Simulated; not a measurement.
# GeScO3, r2SCAN: a self-consistent calculation at fixed positions

Program: an electronic-structure code (development build), plane waves with its own PAW datasets. The cell is a known structure type with other elements put in, at an estimated volume. It was generated, and needn't be a real material.

## Input

Lengths are in Å, energies in eV and positions fractional. Keys for the starting density, mixing and convergence are left out.

```yaml
crystal:
  lattice:
    - [3.752663, 0.0, 0.0]
    - [0.0, 3.752663, 0.0]
    - [0.0, 0.0, 3.752663]
  atoms:
    - { symbol: Ge, position: [0.0, 0.0, 0.0] }
    - { symbol: Sc, position: [0.5, 0.5, 0.5] }
    - { symbol: O, position: [0.0, 0.5, 0.5] }
    - { symbol: O, position: [0.5, 0.0, 0.5] }
    - { symbol: O, position: [0.5, 0.5, 0.0] }
kpoints:
  mp_grid: { grid: [5, 5, 5], shift: [0.0, 0.0, 0.0] }
magnetization:
  spin_polarized: false
scf:
  occupations: { method: fermi_dirac }
  lower_state_search: "off"
hamiltonian:
  pseudopotentials: { kind: paw }
  xc: r2scan
basis:
  ecutwfc: 500
```

## Result

- Free energy: -8147.8586 eV per cell, -1629.5717 eV per atom (its zero depends on the PAW datasets)
- Energy extrapolated to zero smearing: -8147.7790 eV per cell
- Valence electrons: 43
- k-points at the start of the run: 10
- Spin: not polarised

Electrons near each atom are the smooth valence density's integral over a sphere (radii in Å: Ge 1.40, Sc 1.40, O 0.95). The spheres may overlap, only waves up to 11 Å⁻¹ are summed, and the values aren't ionic charges.

| Atom | Electrons |
|---|---|
| Ge 1 | 12.25 |
| Sc 2 | 11.93 |
| O 3 | 5.76 |
| O 4 | 5.76 |
| O 5 | 5.76 |

Long-wave Fourier components of the smooth valence density, as its integral over the cell times exp(-iG·r), in electrons:

| h k l | d, Å | Re | Im |
|---|---|---|---|
| 0 0 1 | 3.753 | -2.00 | 0.00 |
| 0 1 0 | 3.753 | -2.00 | 0.00 |
| 1 0 0 | 3.753 | -2.00 | 0.00 |
| 0 1 1 | 2.654 | 10.5 | 0.00 |
| 0 1 -1 | 2.654 | 10.5 | 0.00 |
| 1 0 1 | 2.654 | 10.5 | 0.00 |
| 1 0 -1 | 2.654 | 10.5 | 0.00 |
| 1 1 0 | 2.654 | 10.5 | 0.00 |
| 1 -1 0 | 2.654 | 10.5 | 0.00 |
| 1 1 1 | 2.167 | 13.3 | 0.00 |
| 1 1 -1 | 2.167 | 13.3 | 0.00 |
| 1 -1 1 | 2.167 | 13.3 | 0.00 |
| 1 -1 -1 | 2.167 | 13.3 | 0.00 |
| 0 0 2 | 1.876 | 19.1 | 0.00 |

This state isn't known to be the ground state.
